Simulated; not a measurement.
# Ge2BLi4, PBE: a self-consistent calculation at fixed positions

Program: an electronic-structure code (development build), plane waves with its own PAW datasets. The cell is strained, with displaced atoms. It was generated, and needn't be a real material.

## Input

Lengths are in Å, energies in eV and positions fractional. Keys for the starting density, mixing and convergence are left out.

```yaml
crystal:
  lattice:
    - [4.46293, -0.000282, 0.002699]
    - [-2.231709, 3.872201, -0.000109]
    - [-2.227851, 1.292788, 6.113465]
  atoms:
    - { symbol: Ge, position: [0.423756, 0.645977, 0.204953] }
    - { symbol: Ge, position: [0.240161, 0.737594, 0.806551] }
    - { symbol: B, position: [0.107389, 0.856623, 0.421093] }
    - { symbol: Li, position: [0.825799, 0.198419, 0.489371] }
    - { symbol: Li, position: [0.71479, 0.267817, 0.119447] }
    - { symbol: Li, position: [0.939445, 0.9864, 0.943794] }
    - { symbol: Li, position: [0.627192, 0.549391, 0.625909] }
kpoints:
  mp_grid: { grid: [5, 5, 3], shift: [0.5, 0.0, 0.0] }
magnetization:
  spin_polarized: false
scf:
  occupations: { method: fermi_dirac }
  lower_state_search: "off"
hamiltonian:
  pseudopotentials: { kind: paw }
  xc: pbe
basis:
  ecutwfc: 420
```

## Result

- Free energy: -9563.2492 eV per cell, -1366.1785 eV per atom (its zero depends on the PAW datasets)
- Energy extrapolated to zero smearing: -9563.2116 eV per cell
- Valence electrons: 43
- k-points at the start of the run: 38
- Spin: not polarised

Electrons near each atom are the smooth valence density's integral over a sphere (radii in Å: Ge 1.40, B 1.15, Li 1.40). The spheres may overlap, only waves up to 11 Å⁻¹ are summed, and the values aren't ionic charges.

| Atom | Electrons |
|---|---|
| Ge 1 | 12.87 |
| Ge 2 | 12.97 |
| B 3 | 2.27 |
| Li 4 | 2.73 |
| Li 5 | 2.81 |
| Li 6 | 2.75 |
| Li 7 | 2.86 |

Long-wave Fourier components of the smooth valence density, as its integral over the cell times exp(-iG·r), in electrons:

| h k l | d, Å | Re | Im |
|---|---|---|---|
| 0 0 1 | 6.114 | 5.63 | -0.62 |
| 0 1 0 | 3.788 | -5.79 | 17.7 |
| 1 0 0 | 3.784 | -6.55 | -10.8 |
| 1 -1 -1 | 3.783 | -12.1 | 12.5 |
| 0 1 1 | 3.568 | -3.78 | 9.34 |
| 1 -1 0 | 3.564 | -8.35 | 9.32 |
| 1 0 -1 | 3.561 | -6.93 | -13.7 |
| 0 0 2 | 3.057 | -11.6 | 0.12 |
| 1 0 1 | 2.958 | 2.78 | 3.71 |
| 0 1 -1 | 2.958 | 2.69 | 0.76 |
| 1 -1 -2 | 2.955 | 1.73 | -1.04 |
| 0 1 2 | 2.664 | 3.60 | -7.96 |
| 1 -1 1 | 2.662 | 5.79 | -4.19 |
| 1 0 -2 | 2.659 | 2.29 | 4.00 |

This state isn't known to be the ground state.
